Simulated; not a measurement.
# Lu2I2O2, a composed functional: a self-consistent calculation at fixed positions

Program: an electronic-structure code (development build), plane waves with its own PAW datasets. The cell is strained, with displaced atoms. It was generated, and needn't be a real material.

## Input

Lengths are in Å, energies in eV and positions fractional. Keys for the starting density, mixing and convergence are left out.

```yaml
crystal:
  lattice:
    - [3.680858, -0.029812, -0.103044]
    - [-0.029812, 3.758034, 0.097525]
    - [-0.2454, 0.232255, 9.068045]
  atoms:
    - { symbol: Lu, position: [0.719252, 0.732359, 0.383451] }
    - { symbol: Lu, position: [0.255001, 0.254768, 0.60954] }
    - { symbol: I, position: [0.249106, 0.269031, 0.172748] }
    - { symbol: I, position: [0.759695, 0.680411, 0.818826] }
    - { symbol: O, position: [0.785126, 0.2373, 0.488224] }
    - { symbol: O, position: [0.222023, 0.743242, 0.481526] }
kpoints:
  mp_grid: { grid: [4, 3, 1], shift: [0, 0, 0] }
magnetization:
  spin_polarized: false
scf:
  occupations: { method: fermi_dirac }
hamiltonian:
  pseudopotentials: { kind: paw }
  xc:
    exchange: pbe
    correlation: pbe
    exx: { coeff: 0.18, omega: 0.301 }
basis:
  ecutwfc: 420
```

## Result

The hybrid ran on the mesh above. Its free energy and density were then corrected to a 5×5×2 mesh, by adding the change that a PBE run showed between the two meshes.

- Free energy: -45641.5313 eV per cell, -7606.9219 eV per atom (its zero depends on the PAW datasets)
- Valence electrons: 96
- k-points at the start of the run: 7
- Spin: not polarised

Electrons near each atom are the smooth valence density's integral over a sphere (radii in Å: Lu 1.40, I 1.40, O 0.95). The spheres may overlap, only waves up to 11 Å⁻¹ are summed, and the values aren't ionic charges.

| Atom | Electrons |
|---|---|
| Lu 1 | 23.42 |
| Lu 2 | 23.20 |
| I 3 | 15.21 |
| I 4 | 15.19 |
| O 5 | 5.91 |
| O 6 | 5.91 |

Long-wave Fourier components of the smooth valence density, as its integral over the cell times exp(-iG·r), in electrons:

| h k l | d, Å | Re | Im |
|---|---|---|---|
| 0 0 1 | 9.049 | -33.4 | -1.58 |
| 0 0 2 | 4.524 | 0.70 | 1.45 |
| 0 1 0 | 3.754 | -9.06 | -1.14 |
| 1 0 0 | 3.676 | -1.52 | -0.41 |
| 0 1 1 | 3.532 | 3.98 | -2.59 |
| 1 0 -1 | 3.473 | -1.80 | -2.19 |
| 0 1 -1 | 3.407 | -5.78 | 1.78 |
| 1 0 1 | 3.343 | 4.86 | 2.59 |
| 0 0 3 | 3.016 | -10.3 | -3.00 |
| 0 1 2 | 2.964 | -45.9 | -5.43 |
| 1 0 -2 | 2.932 | 49.5 | -0.33 |
| 0 1 -2 | 2.819 | 50.7 | 1.69 |
| 1 0 2 | 2.780 | -45.9 | -4.14 |
| 1 -1 0 | 2.645 | 40.4 | -1.19 |

This state isn't known to be the ground state.
